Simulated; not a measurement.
# H4F2Fe2, r2SCAN: a self-consistent calculation at fixed positions

Program: an electronic-structure code (development build), plane waves with its own PAW datasets. The cell is a known structure type with other elements put in, at an estimated volume. It was generated, and needn't be a real material.

## Input

Lengths are in Å, energies in eV and positions fractional. Keys for the starting density, mixing and convergence are left out.

```yaml
crystal:
  lattice:
    - [4.59607876, 0.0, 0.0]
    - [-0.56278515, 4.55067457, 0.0]
    - [0.0, 0.0, 2.76760472]
  atoms:
    - { symbol: H, position: [0.0, 0.0, 0.0] }
    - { symbol: F, position: [0.274, 0.231, 0.5] }
    - { symbol: F, position: [0.726, 0.769, 0.5] }
    - { symbol: H, position: [0.5, 0.0, 0.0] }
    - { symbol: H, position: [0.0, 0.5, 0.5] }
    - { symbol: H, position: [0.5, 0.5, 0.0] }
    - { symbol: Fe, position: [0.2, 0.736, 0.0] }
    - { symbol: Fe, position: [0.8, 0.264, 0.0] }
kpoints:
  mp_grid: { grid: [4, 4, 6], shift: [0.5, 0.0, 0.0] }
magnetization:
  spin_polarized: true
scf:
  occupations: { method: fermi_dirac }
hamiltonian:
  pseudopotentials: { kind: paw }
  xc: r2scan
basis:
  ecutwfc: 500
```

## Result

- Free energy: -10648.0252 eV per cell, -1331.0031 eV per atom (its zero depends on the PAW datasets)
- Energy extrapolated to zero smearing: -10648.0008 eV per cell
- Valence electrons: 50
- k-points at the start of the run: 48 (the crystal's symmetry wasn't imposed)
- Spin: collinear
- Total spin moment of the cell: about 0.0 μB

Electrons near each atom are the smooth valence density's integral over a sphere (radii in Å: H 0.66, F 0.96, Fe 1.40). The spheres may overlap, only waves up to 11 Å⁻¹ are summed, and the values aren't ionic charges. The spin moments are the program's own, from other spheres that don't overlap.

| Atom | Electrons | Spin moment, μB |
|---|---|---|
| H 1 | 0.74 | 0.00 |
| F 2 | 6.65 | 0.00 |
| F 3 | 6.65 | 0.00 |
| H 4 | 0.66 | 0.00 |
| H 5 | 0.68 | 0.00 |
| H 6 | 0.60 | 0.00 |
| Fe 7 | 15.37 | 2.58 |
| Fe 8 | 15.37 | -2.58 |

Long-wave Fourier components of the smooth valence density, as its integral over the cell times exp(-iG·r), in electrons:

| h k l | d, Å | Re | Im |
|---|---|---|---|
| 1 0 0 | 4.561 | 6.40 | 0.00 |
| 0 1 0 | 4.551 | -0.83 | 0.00 |
| 1 -1 0 | 3.440 | -12.3 | 0.00 |
| 1 1 0 | 3.040 | 9.86 | 0.00 |
| 0 0 1 | 2.768 | 12.4 | 0.00 |
| 1 0 1 | 2.366 | 6.32 | 0.00 |
| 1 0 -1 | 2.366 | 6.32 | 0.00 |
| 0 1 1 | 2.365 | -1.62 | 0.00 |
| 0 1 -1 | 2.365 | -1.62 | 0.00 |
| 2 0 0 | 2.281 | -21.8 | 0.00 |
| 0 2 0 | 2.275 | -25.2 | 0.00 |
| 1 -1 1 | 2.156 | -24.9 | 0.00 |
| 1 -1 -1 | 2.156 | -24.9 | 0.00 |
| 2 -1 0 | 2.147 | -12.8 | 0.00 |

This state isn't known to be the ground state.
